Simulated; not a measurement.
# In3Ni2, HSE06: a self-consistent calculation at fixed positions

Program: an electronic-structure code (development build), plane waves with its own PAW datasets. The cell is strained, with displaced atoms. It was generated, and needn't be a real material.

## Input

Lengths are in Å, energies in eV and positions fractional. Keys for the starting density, mixing and convergence are left out.

```yaml
crystal:
  lattice:
    - [2.222516, 3.862222, -0.002344]
    - [-2.200376, 3.849439, 0.016538]
    - [-0.02279, 0.009891, 5.257729]
  atoms:
    - { symbol: In, position: [0.962079, 0.020357, 0.006882] }
    - { symbol: In, position: [0.326079, 0.325317, 0.625791] }
    - { symbol: In, position: [0.711319, 0.649863, 0.34717] }
    - { symbol: Ni, position: [0.341136, 0.307496, 0.125548], spin: 2.0 }
    - { symbol: Ni, position: [0.648407, 0.680918, 0.854415], spin: 2.0 }
kpoints:
  mp_grid: { grid: [3, 3, 2], shift: [0, 0, 0] }
magnetization:
  spin_polarized: true
scf:
  occupations: { method: fermi_dirac, width: 0.0675 }
hamiltonian:
  pseudopotentials: { kind: paw }
  xc: hse06
basis:
  ecutwfc: 420
```

## Result

The hybrid ran on the mesh above. Its free energy and density were then corrected to a 5×5×4 mesh, by adding the change that a PBE run showed between the two meshes.

- Free energy: -28481.6677 eV per cell, -5696.3335 eV per atom (its zero depends on the PAW datasets)
- Valence electrons: 75
- k-points at the start of the run: 10
- Spin: collinear, with every site's spin moment under 0.01 μB

Electrons near each atom are the smooth valence density's integral over a sphere (radii in Å: In 1.40, Ni 1.38). The spheres may overlap, only waves up to 11 Å⁻¹ are summed, and the values aren't ionic charges.

| Atom | Electrons |
|---|---|
| In 1 | 11.59 |
| In 2 | 11.53 |
| In 3 | 11.59 |
| Ni 4 | 17.80 |
| Ni 5 | 17.72 |

Long-wave Fourier components of the smooth valence density, as the integral over the cell of the density times exp(-iG·r), in electrons:

| h k l | d, Å | Re | Im |
|---|---|---|---|
| 0 0 1 | 5.258 | 18.6 | -0.25 |
| 1 1 0 | 3.856 | -18.4 | 0.31 |
| 1 0 0 | 3.846 | -14.8 | 2.32 |
| 0 1 0 | 3.827 | -12.2 | -2.32 |
| 1 1 1 | 3.115 | 12.2 | 1.42 |
| 1 0 -1 | 3.112 | 6.79 | 3.51 |
| 0 1 1 | 3.108 | -3.47 | -1.46 |
| 1 1 -1 | 3.104 | -4.46 | -0.92 |
| 1 0 1 | 3.096 | -5.30 | -1.60 |
| 0 1 -1 | 3.080 | 15.0 | -0.95 |
| 0 0 2 | 2.629 | 0.99 | -1.41 |
| 2 1 0 | 2.228 | 38.2 | 2.54 |
| 1 2 0 | 2.217 | 38.7 | 2.70 |
| 1 -1 0 | 2.211 | 37.8 | -0.23 |

This state isn't known to be the ground state.
